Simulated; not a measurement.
# Rh2O6, PBE: a self-consistent calculation at fixed positions

Program: an electronic-structure code (development build), plane waves with its own PAW datasets. The cell is a known structure type with other elements put in, at an estimated volume. It was generated, and needn't be a real material.

## Input

Lengths are in Å, energies in eV and positions fractional. Keys for the starting density, mixing and convergence are left out.

```yaml
crystal:
  lattice:
    - [2.396156, -4.575646, 0.0]
    - [0.0, 2.915227, -4.263748]
    - [3.170697, 4.575646, 0.0]
  atoms:
    - { symbol: Rh, position: [0.105, 0.895, 0.315] }
    - { symbol: Rh, position: [0.605, 0.395, 0.815] }
    - { symbol: O, position: [0.292, 0.0, 0.0] }
    - { symbol: O, position: [0.0, 0.292, 0.0] }
    - { symbol: O, position: [0.708, 0.708, 0.0] }
    - { symbol: O, position: [0.208, 0.5, 0.5] }
    - { symbol: O, position: [0.792, 0.792, 0.5] }
    - { symbol: O, position: [0.5, 0.208, 0.5] }
kpoints:
  mp_grid: { grid: [4, 4, 4], shift: [0.0, 0.0, 0.0] }
magnetization:
  spin_polarized: false
scf:
  occupations: { method: fermi_dirac }
  lower_state_search: "off"
hamiltonian:
  pseudopotentials: { kind: paw }
  xc: pbe
basis:
  ecutwfc: 420
```

## Result

- Free energy: -16194.6769 eV per cell, -2024.3346 eV per atom (its zero depends on the PAW datasets)
- Energy extrapolated to zero smearing: -16194.4927 eV per cell
- Valence electrons: 70
- k-points at the start of the run: 13
- Spin: not polarised

Electrons near each atom are the smooth valence density's integral over a sphere (radii in Å: Rh 1.40, O 0.95). The spheres may overlap, only waves up to 11 Å⁻¹ are summed, and the values aren't ionic charges.

| Atom | Electrons |
|---|---|
| Rh 1 | 16.16 |
| Rh 2 | 16.16 |
| O 3 | 5.39 |
| O 4 | 5.39 |
| O 5 | 5.39 |
| O 6 | 5.39 |
| O 7 | 5.39 |
| O 8 | 5.39 |

Long-wave Fourier components of the smooth valence density, as its integral over the cell times exp(-iG·r), in electrons:

| h k l | d, Å | Re | Im |
|---|---|---|---|
| 0 1 1 | 3.777 | 10.7 | -23.5 |
| 1 0 -1 | 3.777 | 10.7 | 23.5 |
| 1 -1 0 | 3.777 | 10.7 | -23.5 |
| 0 1 -1 | 2.769 | -13.2 | 9.34 |
| 1 0 1 | 2.769 | -13.2 | -9.34 |
| 1 -1 -2 | 2.769 | -13.2 | 9.34 |
| 1 1 0 | 2.583 | 7.53 | 0.00 |
| 2 -1 -1 | 2.583 | 7.53 | 0.00 |
| 1 -2 -1 | 2.583 | 7.53 | 0.00 |
| 0 0 2 | 2.350 | 9.94 | 12.0 |
| 1 1 -1 | 2.263 | -0.01 | -16.5 |
| 2 -1 -2 | 2.263 | 0.01 | 16.5 |
| 1 1 1 | 2.263 | 0.01 | -16.5 |
| 1 -2 0 | 2.263 | 0.01 | -16.5 |

This state isn't known to be the ground state.
